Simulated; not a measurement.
# V2Te2, r2SCAN: a self-consistent calculation at fixed positions

Program: an electronic-structure code (development build), plane waves with its own PAW datasets. The cell is a known structure type with other elements put in, then strained and with its atoms displaced. It was generated, and needn't be a real material.

## Input

Lengths are in Å, energies in eV and positions fractional. Keys for the starting density, mixing and convergence are left out.

```yaml
crystal:
  lattice:
    - [3.766724, 0.033923, 0.035933]
    - [-1.853983, 3.178723, -0.037114]
    - [0.054991, -0.033836, 5.723988]
  atoms:
    - { symbol: V, position: [0.93409, 0.936031, 0.973004] }
    - { symbol: V, position: [0.928638, 0.928755, 0.500759] }
    - { symbol: Te, position: [0.405123, 0.760557, 0.250683] }
    - { symbol: Te, position: [0.641901, 0.329832, 0.735097] }
kpoints:
  mp_grid: { grid: [6, 6, 3], shift: [0.5, 0.5, 0.5] }
magnetization:
  spin_polarized: false
scf:
  occupations: { method: fermi_dirac }
  lower_state_search: "off"
hamiltonian:
  pseudopotentials: { kind: paw }
  xc: r2scan
basis:
  ecutwfc: 500
```

## Result

- Free energy: -19821.1778 eV per cell, -4955.2944 eV per atom (its zero depends on the PAW datasets)
- Energy extrapolated to zero smearing: -19821.0870 eV per cell
- Valence electrons: 58
- k-points at the start of the run: 54
- Spin: not polarised

Electrons near each atom are the smooth valence density's integral over a sphere (radii in Å: V 1.40, Te 1.40). The spheres may overlap, only waves up to 11 Å⁻¹ are summed, and the values aren't ionic charges.

| Atom | Electrons |
|---|---|
| V 1 | 12.74 |
| V 2 | 12.93 |
| Te 3 | 14.63 |
| Te 4 | 14.70 |

Long-wave Fourier components of the smooth valence density, as the integral over the cell of the density times exp(-iG·r), in electrons:

| h k l | d, Å | Re | Im |
|---|---|---|---|
| 0 0 1 | 5.723 | -1.50 | 1.92 |
| 1 0 0 | 3.271 | 1.52 | 9.79 |
| 1 -1 0 | 3.219 | 7.80 | -1.24 |
| 0 1 0 | 3.195 | 11.9 | 8.58 |
| 0 0 2 | 2.861 | -2.16 | 1.03 |
| 1 0 1 | 2.853 | -12.0 | 2.21 |
| 1 -1 1 | 2.833 | 15.5 | 4.38 |
| 1 0 -1 | 2.827 | 13.0 | -4.05 |
| 0 1 -1 | 2.804 | -15.6 | 3.84 |
| 1 -1 -1 | 2.779 | -14.8 | -2.67 |
| 0 1 1 | 2.775 | 16.2 | -3.24 |
| 1 0 2 | 2.165 | 20.7 | 6.35 |
| 1 -1 2 | 2.163 | 17.4 | 3.35 |
| 0 1 -2 | 2.145 | 15.5 | 1.67 |

This state isn't known to be the ground state.
